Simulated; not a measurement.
# B4P2Co10, r2SCAN: a self-consistent calculation at fixed positions

Program: an electronic-structure code (development build), plane waves with its own PAW datasets. The cell is a known structure type with other elements put in, then strained and with its atoms displaced. It was generated, and needn't be a real material.

## Input

Lengths are in Å, energies in eV and positions fractional. Keys for the starting density, mixing and convergence are left out.

```yaml
crystal:
  lattice:
    - [0.050682, 5.378938, 0.074387]
    - [5.545088, 0.050682, -0.298717]
    - [3.079383, 2.644711, -5.391231]
  atoms:
    - { symbol: B, position: [0.904593, 0.405061, 0.980723] }
    - { symbol: B, position: [0.381992, 0.104653, 0.009165] }
    - { symbol: B, position: [0.135046, 0.586057, 0.017339] }
    - { symbol: B, position: [0.629795, 0.871862, 0.994364] }
    - { symbol: P, position: [0.232256, 0.236026, 0.496951] }
    - { symbol: P, position: [0.748398, 0.781365, 0.499688] }
    - { symbol: Co, position: [0.017987, 0.012864, 0.005323] }
    - { symbol: Co, position: [0.513019, 0.507594, 0.984197] }
    - { symbol: Co, position: [0.815352, 0.315418, 0.719287] }
    - { symbol: Co, position: [0.318155, 0.463605, 0.731389] }
    - { symbol: Co, position: [0.452656, 0.972362, 0.72046] }
    - { symbol: Co, position: [0.978752, 0.81487, 0.706565] }
    - { symbol: Co, position: [0.705647, 0.552067, 0.252252] }
    - { symbol: Co, position: [0.20638, 0.677585, 0.274302] }
    - { symbol: Co, position: [0.020812, 0.176585, 0.280925] }
    - { symbol: Co, position: [0.523818, 0.007232, 0.279009] }
kpoints:
  mp_grid: { grid: [4, 4, 4], shift: [0.5, 0.0, 0.0] }
magnetization:
  spin_polarized: false
scf:
  occupations: { method: fermi_dirac }
  lower_state_search: "off"
hamiltonian:
  pseudopotentials: { kind: paw }
  xc: r2scan
basis:
  ecutwfc: 500
```

## Result

- Free energy: -53460.6986 eV per cell, -3341.2937 eV per atom (its zero depends on the PAW datasets)
- Energy extrapolated to zero smearing: -53460.3916 eV per cell
- Valence electrons: 192
- k-points at the start of the run: 32
- Spin: not polarised

Electrons near each atom are the smooth valence density's integral over a sphere (radii in Å: B 1.15, P 1.39, Co 1.39). The spheres may overlap, only waves up to 11 Å⁻¹ are summed, and the values aren't ionic charges.

| Atom | Electrons |
|---|---|
| B 1 | 3.18 |
| B 2 | 3.20 |
| B 3 | 3.23 |
| B 4 | 3.18 |
| P 5 | 5.30 |
| P 6 | 5.41 |
| Co 7 | 17.34 |
| Co 8 | 17.44 |
| Co 9 | 17.05 |
| Co 10 | 17.11 |
| Co 11 | 17.13 |
| Co 12 | 17.33 |
| Co 13 | 17.02 |
| Co 14 | 17.26 |
| Co 15 | 17.52 |
| Co 16 | 17.13 |

Long-wave Fourier components of the smooth valence density, as its integral over the cell times exp(-iG·r), in electrons:

| h k l | d, Å | Re | Im |
|---|---|---|---|
| 0 0 1 | 5.255 | 12.7 | 0.41 |
| 0 1 1 | 5.119 | -0.36 | -3.68 |
| 1 0 0 | 4.843 | 0.71 | -2.79 |
| 1 0 1 | 4.732 | -0.56 | -1.46 |
| 0 1 0 | 4.685 | 1.45 | 2.97 |
| 1 1 1 | 3.892 | 2.33 | -1.91 |
| 1 -1 0 | 3.812 | 5.34 | 1.74 |
| 1 -1 -1 | 3.234 | 18.2 | -1.83 |
| 1 1 2 | 3.213 | 20.3 | 0.78 |
| 0 1 2 | 3.113 | 4.46 | -3.91 |
| 1 1 0 | 3.049 | 21.8 | -8.38 |
| 1 0 -1 | 2.974 | -4.20 | 1.98 |
| 1 -1 1 | 2.956 | 29.2 | -0.71 |
| 1 0 2 | 2.897 | 5.30 | -3.61 |

This state isn't known to be the ground state.
